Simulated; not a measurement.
# MoTe2, r2SCAN: a self-consistent calculation at fixed positions

Program: an electronic-structure code (development build), plane waves with its own PAW datasets. The cell is a known structure type with other elements put in, at an estimated volume. It was generated, and needn't be a real material.

## Input

Lengths are in Å, energies in eV and positions fractional. Keys for the starting density, mixing and convergence are left out.

```yaml
crystal:
  lattice:
    - [3.79322552, 0.0, 0.0]
    - [-1.89661226, 3.28502966, 0.0]
    - [0.0, 0.0, 6.57231092]
  atoms:
    - { symbol: Mo, position: [0.0, 0.0, 0.0] }
    - { symbol: Te, position: [0.3333, 0.6667, 0.25] }
    - { symbol: Te, position: [0.6667, 0.3333, 0.75] }
kpoints:
  mp_grid: { grid: [6, 6, 3], shift: [0.0, 0.0, 0.5] }
magnetization:
  spin_polarized: false
scf:
  occupations: { method: methfessel_paxton, width: 0.0823 }
  lower_state_search: "off"
hamiltonian:
  pseudopotentials: { kind: paw }
  xc: r2scan
basis:
  ecutwfc: 500
```

## Result

- Free energy: -18957.3328 eV per cell, -6319.1109 eV per atom (its zero depends on the PAW datasets)
- Energy extrapolated to zero smearing: -18957.3328 eV per cell
- Valence electrons: 46
- k-points at the start of the run: 34
- Spin: not polarised

Electrons near each atom are the smooth valence density's integral over a sphere (radii in Å: Mo 1.40, Te 1.40). The spheres may overlap, only waves up to 11 Å⁻¹ are summed, and the values aren't ionic charges.

| Atom | Electrons |
|---|---|
| Mo 1 | 12.58 |
| Te 2 | 14.17 |
| Te 3 | 14.17 |

Long-wave Fourier components of the smooth valence density, as its integral over the cell times exp(-iG·r), in electrons:

| h k l | d, Å | Re | Im |
|---|---|---|---|
| 0 0 1 | 6.572 | 12.1 | 0.00 |
| 0 0 2 | 3.286 | -11.8 | 0.00 |
| 0 1 0 | 3.285 | -1.67 | 0.00 |
| 1 0 0 | 3.285 | -1.67 | 0.00 |
| 1 -1 0 | 3.285 | -1.68 | 0.00 |
| 0 1 1 | 2.938 | 23.4 | 0.00 |
| 0 1 -1 | 2.938 | -8.45 | 0.00 |
| 1 0 1 | 2.938 | -8.45 | 0.00 |
| 1 0 -1 | 2.938 | 23.4 | 0.00 |
| 1 -1 1 | 2.938 | 23.4 | 0.00 |
| 1 -1 -1 | 2.938 | -8.44 | 0.00 |
| 0 1 2 | 2.323 | 12.6 | 0.00 |
| 0 1 -2 | 2.323 | 12.7 | 0.00 |
| 1 0 2 | 2.323 | 12.7 | 0.00 |

This state isn't known to be the ground state.
